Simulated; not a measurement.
# Se4Eu2Nd2O2Cl2, a composed functional: a self-consistent calculation at fixed positions

Program: an electronic-structure code (development build), plane waves with its own PAW datasets. The cell is a stack of two films. It was generated, and needn't be a real material.

## Input

Lengths are in Å, energies in eV and positions fractional. Keys for the starting density, mixing and convergence are left out.

```yaml
crystal:
  lattice:
    - [4.221815, -0.097982, 0.069364]
    - [-0.183062, 7.820771, -0.05851]
    - [0.157418, -0.071072, 9.248658]
  atoms:
    - { symbol: Se, position: [0.271485, 0.209582, 0.118298] }
    - { symbol: Se, position: [0.732187, 0.232616, 0.384774] }
    - { symbol: Se, position: [0.806866, 0.883961, 0.120171] }
    - { symbol: Se, position: [0.311785, 0.597625, 0.389409] }
    - { symbol: Eu, position: [0.739232, 0.505856, 0.148147] }
    - { symbol: Eu, position: [0.254484, 0.952865, 0.379695] }
    - { symbol: Nd, position: [0.483791, 0.746697, 0.842114] }
    - { symbol: Nd, position: [0.995849, 0.406853, 0.660603] }
    - { symbol: O, position: [0.991394, 0.571048, 0.856815] }
    - { symbol: O, position: [0.513559, 0.578166, 0.67206] }
    - { symbol: Cl, position: [0.50133, 0.201136, 0.838054] }
    - { symbol: Cl, position: [0.980825, 0.916053, 0.663573] }
kpoints:
  mp_grid: { grid: [4, 3, 2], shift: [0.0, 0.0, 0.0] }
magnetization:
  spin_polarized: false
scf:
  occupations: { method: fermi_dirac }
  lower_state_search: "off"
hamiltonian:
  pseudopotentials: { kind: paw }
  xc: { exchange: pbe, correlation: none }
basis:
  ecutwfc: 420
```

## Result

- Free energy: -56755.4698 eV per cell, -4729.6225 eV per atom (its zero depends on the PAW datasets)
- Energy extrapolated to zero smearing: -56754.5016 eV per cell
- Valence electrons: 152
- k-points at the start of the run: 14
- Spin: not polarised

Electrons near each atom are the smooth valence density's integral over a sphere (radii in Å: Se 1.40, Eu 1.40, Nd 1.40, O 0.95, Cl 1.28). The spheres may overlap, only waves up to 11 Å⁻¹ are summed, and the values aren't ionic charges.

| Atom | Electrons |
|---|---|
| Se 1 | 14.82 |
| Se 2 | 14.98 |
| Se 3 | 14.96 |
| Se 4 | 15.01 |
| Eu 5 | 14.63 |
| Eu 6 | 14.66 |
| Nd 7 | 11.58 |
| Nd 8 | 11.43 |
| O 9 | 5.60 |
| O 10 | 5.66 |
| Cl 11 | 6.17 |
| Cl 12 | 6.24 |

Long-wave Fourier components of the smooth valence density, as its integral over the cell times exp(-iG·r), in electrons:

| h k l | d, Å | Re | Im |
|---|---|---|---|
| 0 0 1 | 9.244 | -1.74 | -22.0 |
| 0 1 0 | 7.814 | -9.67 | 2.03 |
| 0 1 -1 | 6.009 | 12.2 | 15.2 |
| 0 1 1 | 5.927 | -7.41 | -8.32 |
| 0 0 2 | 4.622 | -14.1 | 1.36 |
| 1 0 0 | 4.217 | -4.65 | 0.99 |
| 0 1 -2 | 4.003 | 15.1 | -7.28 |
| 0 1 2 | 3.954 | -0.05 | 1.05 |
| 0 2 0 | 3.907 | 2.88 | -2.08 |
| 1 0 1 | 3.885 | -0.68 | 16.2 |
| 1 0 -1 | 3.789 | -2.86 | 10.8 |
| 1 -1 0 | 3.785 | 0.07 | -2.89 |
| 1 1 0 | 3.641 | 5.22 | -9.04 |
| 0 2 -1 | 3.617 | -8.10 | 6.50 |

This state isn't known to be the ground state.
